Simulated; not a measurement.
# Cs2Hg2F6, a composed functional: a self-consistent calculation at fixed positions

Program: an electronic-structure code (development build), plane waves with its own PAW datasets. The cell is strained, with displaced atoms. It was generated, and needn't be a real material.

## Input

Lengths are in Å, energies in eV and positions fractional. Keys for the starting density, mixing and convergence are left out.

```yaml
crystal:
  lattice:
    - [9.243854, -0.00485, 0.023649]
    - [-0.002425, 4.576316, 0.001896]
    - [0.011824, 0.001896, 4.555278]
  atoms:
    - { symbol: Cs, position: [0.993809, 0.00026, 0.965464] }
    - { symbol: Cs, position: [0.49815, 0.014962, 0.973597] }
    - { symbol: Hg, position: [0.245446, 0.478607, 0.492135] }
    - { symbol: Hg, position: [0.744176, 0.51753, 0.492416] }
    - { symbol: F, position: [0.004571, 0.515137, 0.486965] }
    - { symbol: F, position: [0.508293, 0.507431, 0.499407] }
    - { symbol: F, position: [0.253433, 0.030543, 0.518216] }
    - { symbol: F, position: [0.749411, 0.99578, 0.504099] }
    - { symbol: F, position: [0.239496, 0.504416, 0.997076] }
    - { symbol: F, position: [0.752062, 0.512689, 0.98758] }
kpoints:
  mp_grid: { grid: [2, 4, 4], shift: [0.5, 0.5, 0.5] }
magnetization:
  spin_polarized: false
scf:
  occupations: { method: fermi_dirac, width: 0.0443 }
  lower_state_search: "off"
hamiltonian:
  pseudopotentials: { kind: paw }
  xc: { exchange: { rpbe: 0.7, rpw86: 0.3 }, correlation: pbe }
basis:
  ecutwfc: 420
```

## Result

- Free energy: -43957.8184 eV per cell, -4395.7818 eV per atom (its zero depends on the PAW datasets)
- Energy extrapolated to zero smearing: -43957.8184 eV per cell
- Valence electrons: 100
- k-points at the start of the run: 16
- Spin: not polarised

Electrons near each atom are the smooth valence density's integral over a sphere (radii in Å: Cs 1.40, Hg 1.40, F 0.96). The spheres may overlap, only waves up to 11 Å⁻¹ are summed, and the values aren't ionic charges.

| Atom | Electrons |
|---|---|
| Cs 1 | 6.70 |
| Cs 2 | 6.70 |
| Hg 3 | 18.48 |
| Hg 4 | 18.44 |
| F 5 | 6.67 |
| F 6 | 6.68 |
| F 7 | 6.70 |
| F 8 | 6.68 |
| F 9 | 6.67 |
| F 10 | 6.67 |

Long-wave Fourier components of the smooth valence density, as the integral over the cell of the density times exp(-iG·r), in electrons:

| h k l | d, Å | Re | Im |
|---|---|---|---|
| 1 0 0 | 9.244 | 0.24 | 0.40 |
| 2 0 0 | 4.622 | -33.8 | -3.01 |
| 0 1 0 | 4.576 | -33.7 | -0.34 |
| 0 0 1 | 4.555 | -33.9 | 1.47 |
| 1 -1 0 | 4.103 | 4.86 | -0.60 |
| 1 1 0 | 4.099 | -5.85 | 0.74 |
| 1 0 1 | 4.094 | 0.86 | -0.32 |
| 1 0 -1 | 4.078 | 0.63 | 0.17 |
| 2 -1 0 | 3.254 | 21.7 | 2.67 |
| 2 0 1 | 3.253 | 21.6 | 2.93 |
| 2 1 0 | 3.250 | 21.9 | 4.91 |
| 2 0 -1 | 3.236 | 21.9 | 1.41 |
| 0 1 1 | 3.230 | 21.8 | 4.03 |
| 0 1 -1 | 3.227 | 21.4 | -2.58 |

This state isn't known to be the ground state.
